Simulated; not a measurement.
# Pd, a composed functional: a self-consistent calculation at fixed positions

Program: an electronic-structure code (development build), plane waves with its own PAW datasets. The cell matches entry 1011106 of the Crystallography Open Database, at 1.025 times its volume per atom.

## Input

Lengths are in Å, energies in eV and positions fractional. Keys for the starting density, mixing and convergence are left out.

```yaml
crystal:
  lattice:
    - [0.0, 1.956615, 1.956615]
    - [1.956615, 0.0, 1.956615]
    - [1.956615, 1.956615, 0.0]
  atoms:
    - { symbol: Pd, position: [0.0, 0.0, 0.0] }
kpoints:
  mp_grid: { grid: [5, 5, 5], shift: [0, 0, 0] }
magnetization:
  spin_polarized: false
scf:
  occupations: { method: fermi_dirac }
hamiltonian:
  pseudopotentials: { kind: paw }
  xc:
    exchange: hjs_pbesol
    correlation: pbesol
    exx: { coeff: 0.281, omega: 0.296 }
basis:
  ecutwfc: 420
```

## Result

The hybrid ran on the mesh above. Its free energy and density were then corrected to a 8×8×8 mesh, by adding the change that a PBEsol run showed between the two meshes.

- Free energy: -6929.5817 eV per cell, -6929.5817 eV per atom (its zero depends on the PAW datasets)
- Valence electrons: 18
- k-points at the start of the run: 10
- Spin: not polarised

Electrons near each atom are the smooth valence density's integral over a sphere (radii in Å: Pd 1.40). The spheres may overlap, only waves up to 11 Å⁻¹ are summed, and the values aren't ionic charges.

| Atom | Electrons |
|---|---|
| Pd 1 | 17.36 |

Long-wave Fourier components of the smooth valence density, as its integral over the cell times exp(-iG·r), in electrons:

| h k l | d, Å | Re | Im |
|---|---|---|---|
| 0 0 1 | 2.259 | 8.77 | 0.00 |
| 0 1 0 | 2.259 | 8.77 | 0.00 |
| 1 0 0 | 2.259 | 8.77 | 0.00 |
| 1 1 1 | 2.259 | 8.77 | 0.00 |
| 0 1 1 | 1.957 | 7.19 | 0.00 |
| 1 0 1 | 1.957 | 7.19 | 0.00 |
| 1 1 0 | 1.957 | 7.19 | 0.00 |
| 0 1 -1 | 1.383 | 3.38 | 0.00 |
| 1 0 -1 | 1.383 | 3.38 | 0.00 |
| 1 1 2 | 1.383 | 3.38 | 0.00 |
| 1 2 1 | 1.383 | 3.38 | 0.00 |
| 1 -1 0 | 1.383 | 3.38 | 0.00 |
| 2 1 1 | 1.383 | 3.38 | 0.00 |
| 1 1 -1 | 1.180 | 1.89 | 0.00 |

This state isn't known to be the ground state.
